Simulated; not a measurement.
# As4Sr4La4, PBE: a self-consistent calculation at fixed positions

Program: an electronic-structure code (development build), plane waves with its own PAW datasets. The cell is a known structure type with other elements put in, at an estimated volume. It was generated, and needn't be a real material.

## Input

Lengths are in Å, energies in eV and positions fractional. Keys for the starting density, mixing and convergence are left out.

```yaml
crystal:
  lattice:
    - [8.390413, 0.0, 0.0]
    - [0.0, 4.955587, 0.0]
    - [0.0, 0.0, 8.823333]
  atoms:
    - { symbol: As, position: [0.27496, 0.25, 0.40622] }
    - { symbol: As, position: [0.22504, 0.75, 0.90622] }
    - { symbol: As, position: [0.77496, 0.25, 0.09378] }
    - { symbol: As, position: [0.72504, 0.75, 0.59378] }
    - { symbol: Sr, position: [0.00642, 0.25, 0.70636] }
    - { symbol: Sr, position: [0.49358, 0.75, 0.20636] }
    - { symbol: Sr, position: [0.50642, 0.25, 0.79364] }
    - { symbol: Sr, position: [0.99358, 0.75, 0.29364] }
    - { symbol: La, position: [0.157, 0.25, 0.074] }
    - { symbol: La, position: [0.343, 0.75, 0.574] }
    - { symbol: La, position: [0.657, 0.25, 0.426] }
    - { symbol: La, position: [0.843, 0.75, 0.926] }
kpoints:
  mp_grid: { grid: [2, 4, 2], shift: [0.5, 0.5, 0.0] }
magnetization:
  spin_polarized: false
scf:
  occupations: { method: fermi_dirac }
  lower_state_search: "off"
hamiltonian:
  pseudopotentials: { kind: paw }
  xc: pbe
basis:
  ecutwfc: 420
```

## Result

- Free energy: -58610.0054 eV per cell, -4884.1671 eV per atom (its zero depends on the PAW datasets)
- Energy extrapolated to zero smearing: -58609.7924 eV per cell
- Valence electrons: 144
- k-points at the start of the run: 4
- Spin: not polarised

Electrons near each atom are the smooth valence density's integral over a sphere (radii in Å: As 1.40, Sr 1.40, La 1.40). The spheres may overlap, only waves up to 11 Å⁻¹ are summed, and the values aren't ionic charges.

| Atom | Electrons |
|---|---|
| As 1 | 14.08 |
| As 2 | 14.08 |
| As 3 | 14.08 |
| As 4 | 14.08 |
| Sr 5 | 8.06 |
| Sr 6 | 8.06 |
| Sr 7 | 8.06 |
| Sr 8 | 8.06 |
| La 9 | 8.35 |
| La 10 | 8.35 |
| La 11 | 8.35 |
| La 12 | 8.35 |

Long-wave Fourier components of the smooth valence density, as its integral over the cell times exp(-iG·r), in electrons:

| h k l | d, Å | Re | Im |
|---|---|---|---|
| 1 0 1 | 6.080 | 15.0 | 0.00 |
| 1 0 -1 | 6.080 | 15.0 | 0.00 |
| 0 0 2 | 4.412 | 12.4 | 0.00 |
| 0 1 1 | 4.321 | -13.9 | 0.00 |
| 0 1 -1 | 4.321 | 13.9 | 0.00 |
| 2 0 0 | 4.195 | -30.5 | 0.00 |
| 1 0 2 | 3.905 | 26.9 | 0.00 |
| 1 0 -2 | 3.905 | -26.9 | 0.00 |
| 1 1 1 | 3.841 | 21.6 | 0.00 |
| 1 1 -1 | 3.841 | 21.6 | 0.00 |
| 1 -1 1 | 3.841 | -21.6 | 0.00 |
| 1 -1 -1 | 3.841 | -21.6 | 0.00 |
| 2 0 1 | 3.789 | 0.56 | 0.00 |
| 2 0 -1 | 3.789 | -0.56 | 0.00 |

This state isn't known to be the ground state.
